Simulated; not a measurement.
# Zr4Pd2, HSE06: a self-consistent calculation at fixed positions

Program: an electronic-structure code (development build), plane waves with its own PAW datasets. The cell is strained, with displaced atoms. It was generated, and needn't be a real material.

## Input

Lengths are in Å, energies in eV and positions fractional. Keys for the starting density, mixing and convergence are left out.

```yaml
crystal:
  lattice:
    - [-1.643844, 1.66669, 5.406236]
    - [3.276094, 0.010818, -0.006808]
    - [0.021637, 6.607761, 0.024495]
  atoms:
    - { symbol: Zr, position: [0.676943, 0.383803, 0.329211] }
    - { symbol: Zr, position: [0.679359, 0.303274, 0.833823] }
    - { symbol: Zr, position: [0.310566, 0.631851, 0.160466] }
    - { symbol: Zr, position: [0.303081, 0.638147, 0.670508] }
    - { symbol: Pd, position: [0.997996, 0.015344, 0.020009] }
    - { symbol: Pd, position: [0.010022, 0.010047, 0.498685] }
kpoints:
  mp_grid: { grid: [2, 4, 2], shift: [0, 0, 0] }
magnetization:
  spin_polarized: false
scf:
  occupations: { method: gaussian, width: 0.0105 }
hamiltonian:
  pseudopotentials: { kind: paw }
  xc: hse06
basis:
  ecutwfc: 420
```

## Result

The hybrid ran on the mesh above. Its free energy and density were then corrected to a 4×6×3 mesh, by adding the change that a PBE run showed between the two meshes.

- Free energy: -30697.7853 eV per cell, -5116.2976 eV per atom (its zero depends on the PAW datasets)
- Valence electrons: 84
- k-points at the start of the run: 12
- Spin: not polarised

Electrons near each atom are the smooth valence density's integral over a sphere (radii in Å: Zr 1.40, Pd 1.40). The spheres may overlap, only waves up to 11 Å⁻¹ are summed, and the values aren't ionic charges.

| Atom | Electrons |
|---|---|
| Zr 1 | 10.03 |
| Zr 2 | 10.01 |
| Zr 3 | 10.09 |
| Zr 4 | 10.03 |
| Pd 5 | 17.52 |
| Pd 6 | 17.47 |

Long-wave Fourier components of the smooth valence density, as the integral over the cell of the density times exp(-iG·r), in electrons:

| h k l | d, Å | Re | Im |
|---|---|---|---|
| 0 0 1 | 6.305 | 0.67 | -1.99 |
| 1 0 0 | 5.397 | 16.3 | -1.50 |
| 1 0 1 | 4.885 | -0.04 | -0.64 |
| 1 0 -1 | 3.602 | -0.79 | 2.35 |
| 1 0 2 | 3.166 | 9.22 | -4.45 |
| 0 0 2 | 3.152 | 11.5 | -3.07 |
| 1 -1 0 | 3.139 | 12.3 | 1.93 |
| 0 1 0 | 3.131 | 9.35 | -2.61 |
| 0 1 1 | 2.916 | 1.55 | -0.47 |
| 1 -1 1 | 2.904 | -2.52 | -1.86 |
| 2 0 1 | 2.802 | -0.11 | 0.06 |
| 1 -1 -1 | 2.724 | -0.24 | 5.86 |
| 0 1 -1 | 2.705 | -0.21 | -1.51 |
| 2 0 0 | 2.698 | 7.28 | -2.42 |

This state isn't known to be the ground state.
